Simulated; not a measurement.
# RhHSiGa, PBE +U: a self-consistent calculation at fixed positions

Program: an electronic-structure code (development build), plane waves with its own PAW datasets. The cell is a known structure type with other elements put in, then strained and with its atoms displaced. It was generated, and needn't be a real material.

## Input

Lengths are in Å, energies in eV and positions fractional. Keys for the starting density, mixing and convergence are left out.

```yaml
crystal:
  lattice:
    - [3.850609, -0.119795, -0.158667]
    - [-2.02905, 3.359038, 0.1026]
    - [-0.194402, 0.032917, 4.585069]
  atoms:
    - { symbol: Rh, position: [0.999272, 0.989636, 0.000964] }
    - { symbol: H, position: [0.708113, 0.385032, 0.931022] }
    - { symbol: Si, position: [0.307388, 0.635533, 0.435302] }
    - { symbol: Ga, position: [0.712094, 0.356647, 0.585358] }
kpoints:
  mp_grid: { grid: [6, 6, 4], shift: [0.0, 0.0, 0.5] }
magnetization:
  spin_polarized: false
scf:
  occupations: { method: fermi_dirac }
  lower_state_search: "off"
hamiltonian:
  pseudopotentials: { kind: paw }
  xc: pbe
  hubbard:
    projectors: all-electron-ortho-atomic
    sites: [{ species: Rh, l: d, u_eff: 1.05 }]
basis:
  ecutwfc: 420
```

## Result

- Free energy: -10834.1884 eV per cell, -2708.5471 eV per atom (its zero depends on the PAW datasets)
- Energy extrapolated to zero smearing: -10834.1579 eV per cell
- Valence electrons: 35
- k-points at the start of the run: 72
- Spin: not polarised

Electrons near each atom are the smooth valence density's integral over a sphere (radii in Å: Rh 1.40, H 0.66, Si 1.40, Ga 1.40). The spheres may overlap, only waves up to 11 Å⁻¹ are summed, and the values aren't ionic charges.

| Atom | Electrons |
|---|---|
| Rh 1 | 15.90 |
| H 2 | 0.64 |
| Si 3 | 3.45 |
| Ga 4 | 12.60 |

Eigenvalues of the Hubbard occupation matrices (for one spin):

- Rh 1 4d: 0.76 0.79 0.88 0.91 0.91

Long-wave Fourier components of the smooth valence density, as its integral over the cell times exp(-iG·r), in electrons:

| h k l | d, Å | Re | Im |
|---|---|---|---|
| 0 0 1 | 4.573 | 3.06 | 4.90 |
| 1 -1 0 | 3.407 | 4.83 | -7.72 |
| 0 1 0 | 3.294 | 4.19 | -6.14 |
| 1 0 0 | 3.229 | 8.58 | 8.69 |
| 1 -1 -1 | 2.842 | 11.0 | 6.91 |
| 1 0 -1 | 2.722 | 16.3 | -4.92 |
| 0 1 1 | 2.686 | 18.0 | 2.79 |
| 0 1 -1 | 2.660 | 10.4 | 8.30 |
| 1 -1 1 | 2.634 | 17.8 | 1.42 |
| 1 0 1 | 2.561 | 6.42 | -6.88 |
| 0 0 2 | 2.287 | 12.4 | -6.21 |
| 1 -1 -2 | 1.972 | 8.76 | -6.62 |
| 1 -2 0 | 1.958 | 13.6 | -0.60 |
| 1 0 -2 | 1.926 | 0.10 | 2.11 |

This state isn't known to be the ground state.
